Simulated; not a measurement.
# Cd4As4Na4Sr2NBr, PBE: a self-consistent calculation at fixed positions

Program: an electronic-structure code (development build), plane waves with its own PAW datasets. The cell is a stack of two films. It was generated, and needn't be a real material.

## Input

Lengths are in Å, energies in eV and positions fractional. Keys for the starting density, mixing and convergence are left out.

```yaml
crystal:
  lattice:
    - [7.837567, -0.107093, -0.054488]
    - [0.057435, -4.148, 0.022858]
    - [-0.079182, -0.061937, 11.255414]
  atoms:
    - { symbol: Cd, position: [0.130911, 0.682434, 0.284719] }
    - { symbol: Cd, position: [0.639781, 0.106037, 0.148757] }
    - { symbol: Cd, position: [0.461048, 0.707725, 0.702381] }
    - { symbol: Cd, position: [0.962464, 0.095637, 0.510566] }
    - { symbol: As, position: [0.193166, 0.64833, 0.598745] }
    - { symbol: As, position: [0.632417, 0.069607, 0.618173] }
    - { symbol: As, position: [0.456772, 0.567818, 0.226966] }
    - { symbol: As, position: [0.940921, 0.132654, 0.249486] }
    - { symbol: Na, position: [0.742737, 0.592517, 0.405988] }
    - { symbol: Na, position: [0.232742, 0.012533, 0.093067] }
    - { symbol: Na, position: [0.896924, 0.561699, 0.065155] }
    - { symbol: Na, position: [0.379509, 0.104429, 0.435308] }
    - { symbol: Sr, position: [0.195815, 0.977974, 0.819418] }
    - { symbol: Sr, position: [0.782547, 0.479816, 0.783625] }
    - { symbol: "N", position: [0.074444, 0.468432, 0.933119] }
    - { symbol: Br, position: [0.591266, 0.901363, 0.94423] }
kpoints:
  mp_grid: { grid: [3, 4, 2], shift: [0.0, 0.5, 0.0] }
magnetization:
  spin_polarized: false
scf:
  occupations: { method: fermi_dirac, width: 0.014 }
  lower_state_search: "off"
hamiltonian:
  pseudopotentials: { kind: paw }
  xc: pbe
basis:
  ecutwfc: 420
```

## Result

- Free energy: -68645.1134 eV per cell, -4290.3196 eV per atom (its zero depends on the PAW datasets)
- Energy extrapolated to zero smearing: -68645.1134 eV per cell
- Valence electrons: 208
- k-points at the start of the run: 12
- Spin: not polarised

Electrons near each atom are the smooth valence density's integral over a sphere (radii in Å: Cd 1.40, As 1.40, Na 1.40, Sr 1.40, N 1.02, Br 1.40). The spheres may overlap, only waves up to 11 Å⁻¹ are summed, and the values aren't ionic charges.

| Atom | Electrons |
|---|---|
| Cd 1 | 18.89 |
| Cd 2 | 18.91 |
| Cd 3 | 19.18 |
| Cd 4 | 18.68 |
| As 5 | 14.13 |
| As 6 | 14.33 |
| As 7 | 14.10 |
| As 8 | 14.22 |
| Na 9 | 8.30 |
| Na 10 | 8.34 |
| Na 11 | 8.58 |
| Na 12 | 8.29 |
| Sr 13 | 8.17 |
| Sr 14 | 8.15 |
| N 15 | 4.54 |
| Br 16 | 6.20 |

Long-wave Fourier components of the smooth valence density, as its integral over the cell times exp(-iG·r), in electrons:

| h k l | d, Å | Re | Im |
|---|---|---|---|
| 0 0 1 | 11.254 | -21.5 | -20.1 |
| 1 0 0 | 7.835 | 0.77 | -0.27 |
| 1 0 -1 | 6.473 | -10.3 | 23.9 |
| 1 0 1 | 6.388 | -4.45 | -11.6 |
| 0 0 2 | 5.627 | -26.2 | -35.3 |
| 1 0 -2 | 4.601 | 12.4 | -14.4 |
| 1 0 2 | 4.540 | 28.1 | 30.6 |
| 0 1 0 | 4.147 | 15.2 | 15.2 |
| 2 0 0 | 3.917 | 14.3 | -18.5 |
| 0 1 1 | 3.905 | -19.3 | -5.21 |
| 0 1 -1 | 3.877 | 6.39 | -1.21 |
| 0 0 3 | 3.751 | -8.50 | 16.2 |
| 2 0 -1 | 3.716 | -7.09 | 0.14 |
| 1 1 0 | 3.708 | 28.2 | -1.60 |

This state isn't known to be the ground state.
